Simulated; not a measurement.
# Si2SmAg2, PBE: a self-consistent calculation at fixed positions

Program: an electronic-structure code (development build), plane waves with its own PAW datasets. The cell is strained, with displaced atoms. It was generated, and needn't be a real material.

## Input

Lengths are in Å, energies in eV and positions fractional. Keys for the starting density, mixing and convergence are left out.

```yaml
crystal:
  lattice:
    - [-0.057681, 4.005155, -0.01508]
    - [4.213675, -0.057681, -0.041554]
    - [2.131272, 1.99307, -5.40293]
  atoms:
    - { symbol: Si, position: [0.409811, 0.389907, 0.229018] }
    - { symbol: Si, position: [0.637584, 0.616591, 0.728731] }
    - { symbol: Sm, position: [0.913668, 0.107208, 0.999053], spin: 0.21 }
    - { symbol: Ag, position: [0.696226, 0.205868, 0.528079] }
    - { symbol: Ag, position: [0.226457, 0.794651, 0.528998] }
kpoints:
  mp_grid: { grid: [5, 5, 4], shift: [0.5, 0.0, 0.0] }
magnetization:
  spin_polarized: true
scf:
  occupations: { method: fermi_dirac, width: 0.0206 }
  lower_state_search: "off"
hamiltonian:
  pseudopotentials: { kind: paw }
  xc: pbe
basis:
  ecutwfc: 420
```

## Result

- Free energy: -24696.5061 eV per cell, -4939.3012 eV per atom (its zero depends on the PAW datasets)
- Valence electrons: 62
- Spin: collinear
- Total spin moment of the cell: about 5.7 μB

Electrons near each atom are the smooth valence density's integral over a sphere (radii in Å: Si 1.40, Sm 1.40, Ag 1.40). The spheres may overlap, only waves up to 11 Å⁻¹ are summed, and the values aren't ionic charges. The spin moments are the program's own, from other spheres that don't overlap.

| Atom | Electrons | Spin moment, μB |
|---|---|---|
| Si 1 | 3.50 | -0.01 |
| Si 2 | 3.98 | -0.01 |
| Sm 3 | 13.87 | 5.40 |
| Ag 4 | 18.56 | -0.01 |
| Ag 5 | 18.60 | 0.00 |

Long-wave Fourier components of the smooth valence density, as the integral over the cell of the density times exp(-iG·r), in electrons:

| h k l | d, Å | Re | Im |
|---|---|---|---|
| 0 0 1 | 5.374 | -19.6 | 5.98 |
| 0 1 1 | 3.948 | -2.10 | -5.61 |
| 0 1 0 | 3.895 | 13.6 | -6.75 |
| 1 0 1 | 3.762 | 9.42 | 5.76 |
| 1 0 0 | 3.743 | 3.64 | 5.21 |
| 1 -1 0 | 2.944 | -18.8 | 1.74 |
| 1 1 1 | 2.862 | -12.5 | -2.52 |
| 0 1 2 | 2.756 | 13.7 | -6.97 |
| 0 1 -1 | 2.702 | 0.82 | -6.19 |
| 0 0 2 | 2.687 | 27.8 | -8.44 |
| 1 0 2 | 2.680 | 5.37 | 4.49 |
| 1 0 -1 | 2.659 | 9.36 | 4.53 |
| 1 -1 -1 | 2.591 | 22.6 | 15.9 |
| 1 -1 1 | 2.573 | 24.3 | 8.31 |

This state isn't known to be the ground state. An open f shell has many self-consistent states, and a run often ends in a higher one.
